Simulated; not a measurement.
# TeAu2Na2, PBE: a self-consistent calculation at fixed positions

Program: an electronic-structure code (development build), plane waves with its own PAW datasets. The cell is a crystal's, with a point defect. It was generated, and needn't be a real material.

## Input

Lengths are in Å, energies in eV and positions fractional. Keys for the starting density, mixing and convergence are left out.

```yaml
crystal:
  lattice:
    - [4.383086, 0.017873, -0.05342]
    - [-2.176065, 3.869896, -0.025736]
    - [-0.099225, -0.112487, 8.204764]
  atoms:
    - { symbol: Te, position: [0.666082, 0.3382, 0.2393] }
    - { symbol: Au, position: [0.322274, 0.638581, 0.248422] }
    - { symbol: Au, position: [0.663479, 0.338682, 0.749496] }
    - { symbol: Na, position: [0.981065, 0.00919, 0.003169] }
    - { symbol: Na, position: [0.963864, 0.992844, 0.509574] }
kpoints:
  mp_grid: { grid: [5, 5, 3], shift: [0.0, 0.0, 0.5] }
magnetization:
  spin_polarized: false
scf:
  occupations: { method: fermi_dirac }
  lower_state_search: "off"
hamiltonian:
  pseudopotentials: { kind: paw }
  xc: pbe
basis:
  ecutwfc: 420
```

## Result

- Free energy: -36252.5482 eV per cell, -7250.5096 eV per atom (its zero depends on the PAW datasets)
- Energy extrapolated to zero smearing: -36252.5446 eV per cell
- Valence electrons: 72
- k-points at the start of the run: 38
- Spin: not polarised

Electrons near each atom are the smooth valence density's integral over a sphere (radii in Å: Te 1.40, Au 1.40, Na 1.40). The spheres may overlap, only waves up to 11 Å⁻¹ are summed, and the values aren't ionic charges.

| Atom | Electrons |
|---|---|
| Te 1 | 14.39 |
| Au 2 | 18.10 |
| Au 3 | 17.73 |
| Na 4 | 8.22 |
| Na 5 | 8.19 |

Long-wave Fourier components of the smooth valence density, as its integral over the cell times exp(-iG·r), in electrons:

| h k l | d, Å | Re | Im |
|---|---|---|---|
| 0 0 1 | 8.201 | 1.12 | -14.2 |
| 0 0 2 | 4.100 | -26.1 | -3.15 |
| 0 1 0 | 3.878 | -8.09 | -11.1 |
| 1 0 0 | 3.828 | -4.88 | 11.8 |
| 1 -1 0 | 3.803 | -3.10 | -7.11 |
| 0 1 -1 | 3.543 | -12.9 | -8.58 |
| 1 0 -1 | 3.515 | 13.9 | -4.81 |
| 0 1 1 | 3.469 | 11.8 | 6.09 |
| 1 -1 -1 | 3.460 | -14.8 | -5.01 |
| 1 -1 1 | 3.440 | 14.0 | 4.00 |
| 1 0 1 | 3.424 | -14.2 | 4.14 |
| 0 1 -2 | 2.856 | 31.7 | 8.64 |
| 1 0 -2 | 2.847 | 26.8 | -4.66 |
| 1 -1 -2 | 2.799 | 26.9 | 10.1 |

This state isn't known to be the ground state.
